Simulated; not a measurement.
# Ti6Si2C4, PBE: a self-consistent calculation at fixed positions

Program: an electronic-structure code (development build), plane waves with its own PAW datasets. The cell matches entry 9009647 of the Crystallography Open Database, at 0.990 times its volume per atom.

## Input

Lengths are in Å, energies in eV and positions fractional. Keys for the starting density, mixing and convergence are left out.

```yaml
crystal:
  lattice:
    - [1.52348, 2.638742, 0.0]
    - [-1.52348, 2.638742, 0.0]
    - [0.0, 0.0, 17.562748]
  atoms:
    - { symbol: Ti, position: [0.0, 0.0, 0.0] }
    - { symbol: Ti, position: [0.0, 0.0, 0.5] }
    - { symbol: Ti, position: [0.66667, 0.66666, 0.1355] }
    - { symbol: Ti, position: [0.33334, 0.33333, 0.6355] }
    - { symbol: Ti, position: [0.66667, 0.66666, 0.3645] }
    - { symbol: Ti, position: [0.33333, 0.33333, 0.8645] }
    - { symbol: Si, position: [0.0, 0.0, 0.25] }
    - { symbol: Si, position: [0.0, 0.0, 0.75] }
    - { symbol: C, position: [0.33333, 0.33334, 0.0722] }
    - { symbol: C, position: [0.66666, 0.66667, 0.5722] }
    - { symbol: C, position: [0.33333, 0.33334, 0.4278] }
    - { symbol: C, position: [0.66667, 0.66667, 0.9278] }
kpoints:
  mp_grid: { grid: [7, 7, 1], shift: [0.0, 0.0, 0.0] }
magnetization:
  spin_polarized: false
scf:
  occupations: { method: fermi_dirac }
  lower_state_search: "off"
hamiltonian:
  pseudopotentials: { kind: paw }
  xc: pbe
basis:
  ecutwfc: 420
```

## Result

- Free energy: -17283.4604 eV per cell, -1440.2884 eV per atom (its zero depends on the PAW datasets)
- Energy extrapolated to zero smearing: -17283.3935 eV per cell
- Valence electrons: 96
- k-points at the start of the run: 8
- Spin: not polarised

Electrons near each atom are the smooth valence density's integral over a sphere (radii in Å: Ti 1.40, Si 1.40, C 1.06). The spheres may overlap, only waves up to 11 Å⁻¹ are summed, and the values aren't ionic charges.

| Atom | Electrons |
|---|---|
| Ti 1 | 11.58 |
| Ti 2 | 11.58 |
| Ti 3 | 11.47 |
| Ti 4 | 11.47 |
| Ti 5 | 11.47 |
| Ti 6 | 11.47 |
| Si 7 | 3.39 |
| Si 8 | 3.39 |
| C 9 | 4.02 |
| C 10 | 4.02 |
| C 11 | 4.02 |
| C 12 | 4.02 |

Long-wave Fourier components of the smooth valence density, as its integral over the cell times exp(-iG·r), in electrons:

| h k l | d, Å | Re | Im |
|---|---|---|---|
| 0 0 2 | 8.781 | 18.9 | 0.00 |
| 0 0 4 | 4.391 | -16.0 | 0.00 |
| 0 0 6 | 2.927 | 14.7 | 0.00 |
| 1 0 0 | 2.639 | -2.74 | 0.00 |
| 0 1 0 | 2.639 | -2.74 | 0.00 |
| 1 1 0 | 2.639 | -2.74 | 0.00 |
| 1 0 1 | 2.610 | 13.7 | 0.00 |
| 1 0 -1 | 2.610 | -13.7 | 0.00 |
| 0 1 1 | 2.610 | 13.7 | 0.00 |
| 0 1 -1 | 2.610 | -13.7 | 0.00 |
| 1 1 1 | 2.610 | -13.7 | 0.00 |
| 1 1 -1 | 2.610 | 13.7 | 0.00 |
| 1 0 2 | 2.527 | 10.6 | 0.00 |
| 1 0 -2 | 2.527 | 10.6 | 0.00 |

This state isn't known to be the ground state.
